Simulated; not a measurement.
# Ti2In2Sb2, a composed functional: a self-consistent calculation at fixed positions

Program: an electronic-structure code (development build), plane waves with its own PAW datasets. The cell is a known structure type with other elements put in, then strained and with its atoms displaced. It was generated, and needn't be a real material.

## Input

Lengths are in Å, energies in eV and positions fractional. Keys for the starting density, mixing and convergence are left out.

```yaml
crystal:
  lattice:
    - [3.777121, 0.106986, -0.164257]
    - [0.106986, 3.711693, 0.048117]
    - [-0.364421, 0.106752, 8.519976]
  atoms:
    - { symbol: Ti, position: [0.25063, 0.247204, 0.250422], spin: 1.0 }
    - { symbol: Ti, position: [0.755688, 0.741482, 0.753433], spin: -1.0 }
    - { symbol: In, position: [0.758543, 0.25281, 0.003558], spin: 0.0 }
    - { symbol: In, position: [0.253046, 0.744553, 0.99913], spin: 0.0 }
    - { symbol: Sb, position: [0.240404, 0.251466, 0.620475], spin: 0.0 }
    - { symbol: Sb, position: [0.749432, 0.753465, 0.382252], spin: 0.0 }
kpoints:
  mp_grid: { grid: [5, 5, 2], shift: [0, 0, 0] }
magnetization:
  spin_polarized: true
scf:
  occupations: { method: fermi_dirac, width: 0.0622 }
hamiltonian:
  pseudopotentials: { kind: paw }
  xc:
    exchange: hjs_pbesol
    correlation: pbesol
    exx: { coeff: 0.191, omega: 0.254 }
basis:
  ecutwfc: 420
```

## Result

- Free energy: -28899.0361 eV per cell, -4816.5060 eV per atom (its zero depends on the PAW datasets)
- Energy extrapolated to zero smearing: -28899.0078 eV per cell
- Valence electrons: 80
- k-points at the start of the run: 26
- Spin: collinear
- Total spin moment of the cell: about -0.7 μB

Electrons near each atom are the smooth valence density's integral over a sphere (radii in Å: Ti 1.40, In 1.40, Sb 1.40). The spheres may overlap, only waves up to 11 Å⁻¹ are summed, and the values aren't ionic charges. The spin moments are the program's own, from other spheres that don't overlap.

| Atom | Electrons | Spin moment, μB |
|---|---|---|
| Ti 1 | 10.87 | -0.24 |
| Ti 2 | 10.87 | -0.24 |
| In 3 | 11.98 | -0.01 |
| In 4 | 11.98 | -0.01 |
| Sb 5 | 13.17 | 0.00 |
| Sb 6 | 13.18 | 0.00 |

Long-wave Fourier components of the smooth valence density, as its integral over the cell times exp(-iG·r), in electrons:

| h k l | d, Å | Re | Im |
|---|---|---|---|
| 0 0 1 | 8.493 | 3.91 | -0.03 |
| 0 0 2 | 4.247 | 2.76 | 0.09 |
| 1 0 0 | 3.762 | 1.17 | 0.00 |
| 0 1 0 | 3.706 | -0.63 | -0.02 |
| 1 0 -1 | 3.556 | 2.34 | -0.70 |
| 0 1 1 | 3.434 | -3.37 | -0.70 |
| 0 1 -1 | 3.361 | 2.23 | 0.85 |
| 1 0 1 | 3.333 | -2.38 | 0.78 |
| 1 0 -2 | 2.946 | 17.4 | 0.87 |
| 0 1 2 | 2.834 | -17.7 | 0.56 |
| 0 0 3 | 2.831 | 24.4 | -0.62 |
| 0 1 -2 | 2.753 | 17.0 | 0.05 |
| 1 1 0 | 2.721 | -15.7 | -0.86 |
| 1 0 2 | 2.701 | -16.0 | -0.27 |

This state isn't known to be the ground state.
